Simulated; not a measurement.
# EuBi2Zn2, PBE: a self-consistent calculation at fixed positions

Program: an electronic-structure code (development build), plane waves with its own PAW datasets. The cell is a known structure type with other elements put in, at an estimated volume. It was generated, and needn't be a real material.

## Input

Lengths are in Å, energies in eV and positions fractional. Keys for the starting density, mixing and convergence are left out.

```yaml
crystal:
  lattice:
    - [4.684423, 0.0, 0.0]
    - [-2.342212, 4.056833, 0.0]
    - [0.0, 0.0, 7.693328]
  atoms:
    - { symbol: Eu, position: [0.0, 0.0, 0.0] }
    - { symbol: Bi, position: [0.6667, 0.3333, 0.24992] }
    - { symbol: Bi, position: [0.3333, 0.6667, 0.75008] }
    - { symbol: Zn, position: [0.6667, 0.3333, 0.6276] }
    - { symbol: Zn, position: [0.3333, 0.6667, 0.3724] }
kpoints:
  mp_grid: { grid: [5, 5, 3], shift: [0.0, 0.0, 0.5] }
magnetization:
  spin_polarized: false
scf:
  occupations: { method: fermi_dirac, width: 0.0587 }
  lower_state_search: "off"
hamiltonian:
  pseudopotentials: { kind: paw }
  xc: pbe
basis:
  ecutwfc: 420
```

## Result

- Free energy: -40191.9733 eV per cell, -8038.3947 eV per atom (its zero depends on the PAW datasets)
- Energy extrapolated to zero smearing: -40191.8459 eV per cell
- Valence electrons: 71
- k-points at the start of the run: 24
- Spin: not polarised

Electrons near each atom are the smooth valence density's integral over a sphere (radii in Å: Eu 1.40, Bi 1.40, Zn 1.40). The spheres may overlap, only waves up to 11 Å⁻¹ are summed, and the values aren't ionic charges.

| Atom | Electrons |
|---|---|
| Eu 1 | 14.71 |
| Bi 2 | 12.97 |
| Bi 3 | 12.97 |
| Zn 4 | 11.03 |
| Zn 5 | 11.03 |

Long-wave Fourier components of the smooth valence density, as its integral over the cell times exp(-iG·r), in electrons:

| h k l | d, Å | Re | Im |
|---|---|---|---|
| 0 0 1 | 7.693 | -0.40 | 0.00 |
| 0 1 0 | 4.057 | -8.02 | 0.00 |
| 1 0 0 | 4.057 | -8.02 | 0.00 |
| 1 -1 0 | 4.057 | -8.04 | 0.00 |
| 0 0 2 | 3.847 | -8.91 | 0.00 |
| 0 1 1 | 3.588 | 12.6 | 0.00 |
| 0 1 -1 | 3.588 | 22.3 | 0.00 |
| 1 0 1 | 3.588 | 22.3 | 0.00 |
| 1 0 -1 | 3.588 | 12.6 | 0.00 |
| 1 -1 1 | 3.588 | 12.6 | 0.00 |
| 1 -1 -1 | 3.588 | 22.3 | 0.00 |
| 0 1 2 | 2.791 | 2.60 | 0.00 |
| 0 1 -2 | 2.791 | 30.6 | 0.00 |
| 1 0 2 | 2.791 | 30.6 | 0.00 |

This state isn't known to be the ground state.
